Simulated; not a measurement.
# Ag4Tl4Al4, PBE: a self-consistent calculation at fixed positions

Program: an electronic-structure code (development build), plane waves with its own PAW datasets. The cell is disordered. It was generated, and needn't be a real material.

## Input

Lengths are in Å, energies in eV and positions fractional. Keys for the starting density, mixing and convergence are left out.

```yaml
crystal:
  lattice:
    - [7.535894, 0.605971, 0.121792]
    - [-0.123456, 5.635942, 1.261015]
    - [-0.863778, 0.195774, 6.139937]
  atoms:
    - { symbol: Ag, position: [0.887866, 0.21842, 0.757152] }
    - { symbol: Ag, position: [0.133681, 0.555158, 0.541555] }
    - { symbol: Ag, position: [0.501243, 0.721706, 0.258211] }
    - { symbol: Ag, position: [0.778378, 0.663999, 0.977762] }
    - { symbol: Tl, position: [0.231212, 0.501199, 0.018486] }
    - { symbol: Tl, position: [0.586267, 0.255143, 0.172866] }
    - { symbol: Tl, position: [0.967079, 0.239452, 0.30467] }
    - { symbol: Tl, position: [0.316768, 0.07947, 0.865575] }
    - { symbol: Al, position: [0.479197, 0.592956, 0.713622] }
    - { symbol: Al, position: [0.765743, 0.87876, 0.520989] }
    - { symbol: Al, position: [0.333502, 0.059343, 0.431567] }
    - { symbol: Al, position: [0.066765, 0.878407, 0.125866] }
kpoints:
  mp_grid: { grid: [3, 3, 3], shift: [0.0, 0.0, 0.5] }
magnetization:
  spin_polarized: false
scf:
  occupations: { method: fermi_dirac }
  lower_state_search: "off"
hamiltonian:
  pseudopotentials: { kind: paw }
  xc: pbe
basis:
  ecutwfc: 420
```

## Result

- Free energy: -78284.0311 eV per cell, -6523.6693 eV per atom (its zero depends on the PAW datasets)
- Energy extrapolated to zero smearing: -78283.9519 eV per cell
- Valence electrons: 140
- k-points at the start of the run: 14
- Spin: not polarised

Electrons near each atom are the smooth valence density's integral over a sphere (radii in Å: Ag 1.40, Tl 1.40, Al 1.40). The spheres may overlap, only waves up to 11 Å⁻¹ are summed, and the values aren't ionic charges.

| Atom | Electrons |
|---|---|
| Ag 1 | 17.96 |
| Ag 2 | 18.05 |
| Ag 3 | 18.11 |
| Ag 4 | 18.05 |
| Tl 5 | 11.49 |
| Tl 6 | 11.48 |
| Tl 7 | 11.48 |
| Tl 8 | 11.43 |
| Al 9 | 1.93 |
| Al 10 | 1.86 |
| Al 11 | 1.97 |
| Al 12 | 2.06 |

Long-wave Fourier components of the smooth valence density, as its integral over the cell times exp(-iG·r), in electrons:

| h k l | d, Å | Re | Im |
|---|---|---|---|
| 1 0 0 | 7.473 | 7.70 | 1.21 |
| 0 0 1 | 5.948 | 16.8 | -6.23 |
| 0 1 0 | 5.569 | -22.0 | -3.11 |
| 1 0 -1 | 5.008 | -14.8 | -11.7 |
| 0 1 1 | 4.722 | 14.1 | 8.24 |
| 1 1 0 | 4.681 | -5.85 | -13.7 |
| 1 0 1 | 4.365 | -11.0 | 36.6 |
| 1 -1 0 | 4.277 | -10.6 | 25.9 |
| 1 -1 -1 | 4.050 | 12.5 | -15.8 |
| 1 1 1 | 3.936 | -14.5 | -11.8 |
| 2 0 0 | 3.736 | -0.33 | 5.46 |
| 0 1 -1 | 3.623 | -11.1 | -3.05 |
| 1 1 -1 | 3.466 | -5.58 | -1.74 |
| 2 0 -1 | 3.385 | -3.43 | 41.2 |

This state isn't known to be the ground state.
